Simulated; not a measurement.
# Si2ThOs2, a composed functional: a self-consistent calculation at fixed positions

Program: an electronic-structure code (development build), plane waves with its own PAW datasets. The cell is strained, with displaced atoms. It was generated, and needn't be a real material.

## Input

Lengths are in Å, energies in eV and positions fractional. Keys for the starting density, mixing and convergence are left out.

```yaml
crystal:
  lattice:
    - [0.027221, 4.321435, 0.042894]
    - [4.193581, 0.027221, -0.023292]
    - [2.137669, 2.124111, -4.844089]
  atoms:
    - { symbol: Si, position: [0.369738, 0.377137, 0.242327], spin: 0.0 }
    - { symbol: Si, position: [0.62053, 0.615586, 0.750021], spin: 0.0 }
    - { symbol: Th, position: [0.996731, 0.006833, 0.995388], spin: 0.0 }
    - { symbol: Os, position: [0.750034, 0.250924, 0.493266], spin: 2.0 }
    - { symbol: Os, position: [0.249282, 0.754734, 0.49442], spin: -2.0 }
kpoints:
  mp_grid: { grid: [3, 3, 2], shift: [0, 0, 0] }
magnetization:
  spin_polarized: true
scf:
  occupations: { method: fermi_dirac, width: 0.0217 }
hamiltonian:
  pseudopotentials: { kind: paw }
  xc:
    exchange: hjs_pbesol
    correlation: pbesol
    exx: { coeff: 0.152, omega: 0.255 }
basis:
  ecutwfc: 420
```

## Result

The hybrid ran on the mesh above. Its free energy and density were then corrected to a 5×5×4 mesh, by adding the change that a PBEsol run showed between the two meshes.

- Free energy: -36883.1548 eV per cell, -7376.6310 eV per atom (its zero depends on the PAW datasets)
- Valence electrons: 52
- k-points at the start of the run: 10
- Spin: collinear
- Total spin moment of the cell: about 0.2 μB

Electrons near each atom are the smooth valence density's integral over a sphere (radii in Å: Si 1.40, Th 1.40, Os 1.40). The spheres may overlap, only waves up to 11 Å⁻¹ are summed, and the values aren't ionic charges. The spin moments are the program's own, from other spheres that don't overlap.

| Atom | Electrons | Spin moment, μB |
|---|---|---|
| Si 1 | 3.99 | 0.00 |
| Si 2 | 3.95 | 0.00 |
| Th 3 | 8.50 | 0.01 |
| Os 4 | 15.06 | 0.07 |
| Os 5 | 15.07 | 0.07 |

Long-wave Fourier components of the smooth valence density, as its integral over the cell times exp(-iG·r), in electrons:

| h k l | d, Å | Re | Im |
|---|---|---|---|
| 0 0 1 | 4.853 | -18.0 | -0.77 |
| 1 0 0 | 3.977 | 3.33 | 0.04 |
| 1 0 1 | 3.917 | 3.17 | 0.14 |
| 0 1 1 | 3.865 | 2.85 | -0.22 |
| 0 1 0 | 3.833 | 3.32 | -0.32 |
| 1 1 1 | 3.029 | -12.4 | -0.21 |
| 1 -1 0 | 2.990 | -12.3 | -0.11 |
| 1 0 -1 | 2.615 | 3.56 | -0.01 |
| 1 1 0 | 2.576 | 17.8 | -0.30 |
| 0 1 2 | 2.576 | 3.74 | 0.12 |
| 1 -1 -1 | 2.571 | 17.7 | -0.19 |
| 1 0 2 | 2.565 | 3.30 | 0.26 |
| 1 1 2 | 2.562 | 17.6 | 1.01 |
| 0 1 -1 | 2.547 | 3.16 | -0.17 |

This state isn't known to be the ground state.
